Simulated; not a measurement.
# YRu2Ge2, PBE: a self-consistent calculation at fixed positions

Program: an electronic-structure code (development build), plane waves with its own PAW datasets. The cell is strained, with displaced atoms. It was generated, and needn't be a real material.

## Input

Lengths are in Å, energies in eV and positions fractional. Keys for the starting density, mixing and convergence are left out.

```yaml
crystal:
  lattice:
    - [-0.100185, 4.292974, -0.009218]
    - [4.366997, -0.100185, -0.048272]
    - [2.189601, 2.107126, -5.001667]
  atoms:
    - { symbol: "Y", position: [0.003372, 0.013306, 0.005117] }
    - { symbol: Ru, position: [0.77857, 0.270867, 0.483825] }
    - { symbol: Ru, position: [0.204118, 0.705733, 0.498473] }
    - { symbol: Ge, position: [0.415389, 0.373372, 0.283664] }
    - { symbol: Ge, position: [0.677592, 0.624611, 0.729348] }
kpoints:
  mp_grid: { grid: [5, 5, 4], shift: [0.0, 0.5, 0.5] }
magnetization:
  spin_polarized: false
scf:
  occupations: { method: fermi_dirac }
  lower_state_search: "off"
hamiltonian:
  pseudopotentials: { kind: paw }
  xc: pbe
basis:
  ecutwfc: 420
```

## Result

- Free energy: -24197.2647 eV per cell, -4839.4529 eV per atom (its zero depends on the PAW datasets)
- Energy extrapolated to zero smearing: -24197.2227 eV per cell
- Valence electrons: 71
- k-points at the start of the run: 50
- Spin: not polarised

Electrons near each atom are the smooth valence density's integral over a sphere (radii in Å: Y 1.40, Ru 1.40, Ge 1.40). The spheres may overlap, only waves up to 11 Å⁻¹ are summed, and the values aren't ionic charges.

| Atom | Electrons |
|---|---|
| Y 1 | 8.74 |
| Ru 2 | 15.43 |
| Ru 3 | 15.54 |
| Ge 4 | 13.60 |
| Ge 5 | 13.60 |

Long-wave Fourier components of the smooth valence density, as its integral over the cell times exp(-iG·r), in electrons:

| h k l | d, Å | Re | Im |
|---|---|---|---|
| 0 0 1 | 4.972 | -22.5 | -1.57 |
| 0 1 1 | 4.029 | -2.29 | 0.12 |
| 0 1 0 | 3.962 | -13.7 | -1.02 |
| 1 0 1 | 3.946 | -10.3 | 3.53 |
| 1 0 0 | 3.931 | -2.08 | 4.47 |
| 1 -1 0 | 3.132 | 4.19 | -5.14 |
| 1 1 1 | 2.990 | 5.72 | -10.2 |
| 0 1 2 | 2.668 | 18.7 | -2.24 |
| 1 -1 -1 | 2.665 | 18.0 | 0.15 |
| 1 -1 1 | 2.635 | 19.1 | 1.61 |
| 1 0 2 | 2.629 | 21.4 | -5.76 |
| 1 0 -1 | 2.616 | 14.1 | -3.68 |
| 0 1 -1 | 2.611 | 23.1 | 0.54 |
| 1 1 2 | 2.584 | 14.5 | 4.91 |

This state isn't known to be the ground state.
